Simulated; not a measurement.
# Zn4Cl4Se4, a composed functional: a self-consistent calculation at fixed positions

Program: an electronic-structure code (development build), plane waves with its own PAW datasets. The cell is a known structure type with other elements put in, at an estimated volume. It was generated, and needn't be a real material.

## Input

Lengths are in Å, energies in eV and positions fractional. Keys for the starting density, mixing and convergence are left out.

```yaml
crystal:
  lattice:
    - [7.678401, 0.0, 0.0]
    - [0.0, 3.72632, 0.0]
    - [0.0, 0.0, 9.335887]
  atoms:
    - { symbol: Zn, position: [0.87147, 0.25, 0.37255] }
    - { symbol: Zn, position: [0.62853, 0.75, 0.87255] }
    - { symbol: Zn, position: [0.37147, 0.25, 0.12745] }
    - { symbol: Zn, position: [0.12853, 0.75, 0.62745] }
    - { symbol: Cl, position: [0.01489, 0.75, 0.17185] }
    - { symbol: Cl, position: [0.48511, 0.25, 0.67185] }
    - { symbol: Cl, position: [0.51489, 0.75, 0.32815] }
    - { symbol: Cl, position: [0.98511, 0.25, 0.82815] }
    - { symbol: Se, position: [0.1694, 0.25, 0.4485] }
    - { symbol: Se, position: [0.3306, 0.75, 0.9485] }
    - { symbol: Se, position: [0.6694, 0.25, 0.0515] }
    - { symbol: Se, position: [0.8306, 0.75, 0.5515] }
kpoints:
  mp_grid: { grid: [3, 5, 2], shift: [0.0, 0.0, 0.0] }
magnetization:
  spin_polarized: false
scf:
  occupations: { method: fermi_dirac, width: 0.0208 }
  lower_state_search: "off"
hamiltonian:
  pseudopotentials: { kind: paw }
  xc: { exchange: r2scan, correlation: pbe }
basis:
  ecutwfc: 500
```

## Result

- Free energy: -39548.1367 eV per cell, -3295.6781 eV per atom (its zero depends on the PAW datasets)
- Energy extrapolated to zero smearing: -39548.1341 eV per cell
- Valence electrons: 140
- k-points at the start of the run: 12
- Spin: not polarised

Electrons near each atom are the smooth valence density's integral over a sphere (radii in Å: Zn 1.40, Cl 1.28, Se 1.40). The spheres may overlap, only waves up to 11 Å⁻¹ are summed, and the values aren't ionic charges.

| Atom | Electrons |
|---|---|
| Zn 1 | 11.03 |
| Zn 2 | 11.03 |
| Zn 3 | 11.03 |
| Zn 4 | 11.03 |
| Cl 5 | 6.15 |
| Cl 6 | 6.15 |
| Cl 7 | 6.15 |
| Cl 8 | 6.15 |
| Se 9 | 14.94 |
| Se 10 | 14.94 |
| Se 11 | 14.94 |
| Se 12 | 14.94 |

Long-wave Fourier components of the smooth valence density, as its integral over the cell times exp(-iG·r), in electrons:

| h k l | d, Å | Re | Im |
|---|---|---|---|
| 1 0 1 | 5.930 | -35.6 | 0.00 |
| 1 0 -1 | 5.930 | -35.6 | 0.00 |
| 0 0 2 | 4.668 | 29.9 | 0.00 |
| 1 0 2 | 3.989 | -2.25 | 0.00 |
| 1 0 -2 | 3.989 | 2.25 | 0.00 |
| 2 0 0 | 3.839 | -9.14 | 0.00 |
| 2 0 1 | 3.551 | 10.1 | 0.00 |
| 2 0 -1 | 3.551 | -10.1 | 0.00 |
| 0 1 1 | 3.461 | -25.5 | 0.00 |
| 0 1 -1 | 3.461 | 25.5 | 0.00 |
| 1 1 1 | 3.155 | 20.5 | 0.00 |
| 1 1 -1 | 3.155 | 20.5 | 0.00 |
| 1 -1 1 | 3.155 | -20.5 | 0.00 |
| 1 -1 -1 | 3.155 | -20.5 | 0.00 |

This state isn't known to be the ground state.
